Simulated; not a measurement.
# BiAgNa2Cl6, r2SCAN: a self-consistent calculation at fixed positions

Program: an electronic-structure code (development build), plane waves with its own PAW datasets. The cell is a known structure type with other elements put in, at an estimated volume, with no exact symmetry. It was generated, and needn't be a real material.

## Input

Lengths are in Å, energies in eV and positions fractional. Keys for the starting density, mixing and convergence are left out.

```yaml
crystal:
  lattice:
    - [0.20330611, 5.12514476, 5.12885272]
    - [5.52856324, 0.15454021, 5.17761862]
    - [5.6164415, 5.26178893, 0.06666295]
  atoms:
    - { symbol: Bi, position: [0.013838, 0.977397, 0.027127] }
    - { symbol: Ag, position: [0.531402, 0.476348, 0.502621] }
    - { symbol: Na, position: [0.818508, 0.705969, 0.740054] }
    - { symbol: Na, position: [0.199474, 0.28508, 0.278842] }
    - { symbol: Cl, position: [0.795522, 0.709496, 0.278657] }
    - { symbol: Cl, position: [0.228583, 0.245167, 0.745916] }
    - { symbol: Cl, position: [0.242749, 0.780375, 0.741072] }
    - { symbol: Cl, position: [0.756515, 0.265068, 0.228076] }
    - { symbol: Cl, position: [0.739707, 0.247025, 0.759885] }
    - { symbol: Cl, position: [0.239107, 0.759336, 0.238271] }
kpoints:
  mp_grid: { grid: [3, 3, 3], shift: [0.5, 0.0, 0.0] }
magnetization:
  spin_polarized: false
scf:
  occupations: { method: fermi_dirac }
  lower_state_search: "off"
hamiltonian:
  pseudopotentials: { kind: paw }
  xc: r2scan
basis:
  ecutwfc: 500
```

## Result

- Free energy: -29504.5694 eV per cell, -2950.4569 eV per atom (its zero depends on the PAW datasets)
- Energy extrapolated to zero smearing: -29504.5694 eV per cell
- Valence electrons: 94
- k-points at the start of the run: 14
- Spin: not polarised

Electrons near each atom are the smooth valence density's integral over a sphere (radii in Å: Bi 1.40, Ag 1.40, Na 1.40, Cl 1.28). The spheres may overlap, only waves up to 11 Å⁻¹ are summed, and the values aren't ionic charges.

| Atom | Electrons |
|---|---|
| Bi 1 | 12.93 |
| Ag 2 | 17.99 |
| Na 3 | 8.02 |
| Na 4 | 8.03 |
| Cl 5 | 6.31 |
| Cl 6 | 6.28 |
| Cl 7 | 6.21 |
| Cl 8 | 6.23 |
| Cl 9 | 6.29 |
| Cl 10 | 6.40 |

Long-wave Fourier components of the smooth valence density, as its integral over the cell times exp(-iG·r), in electrons:

| h k l | d, Å | Re | Im |
|---|---|---|---|
| 1 1 1 | 6.194 | -1.41 | -0.18 |
| 0 0 1 | 6.092 | -6.71 | -1.36 |
| 0 1 0 | 5.962 | -8.85 | -1.32 |
| 1 0 0 | 5.891 | 4.40 | 1.85 |
| 0 1 1 | 5.463 | 25.3 | 3.42 |
| 1 1 0 | 5.119 | 23.7 | -1.53 |
| 1 0 1 | 5.111 | 22.8 | -5.92 |
| 1 1 2 | 3.839 | 28.1 | -7.84 |
| 1 2 1 | 3.777 | 28.8 | 1.44 |
| 1 0 -1 | 3.696 | 26.9 | -0.33 |
| 1 -1 0 | 3.634 | 24.3 | -11.8 |
| 2 1 1 | 3.621 | 27.7 | -8.13 |
| 0 1 -1 | 3.612 | 28.0 | 2.65 |
| 1 2 2 | 3.327 | -8.97 | -1.35 |

This state isn't known to be the ground state.
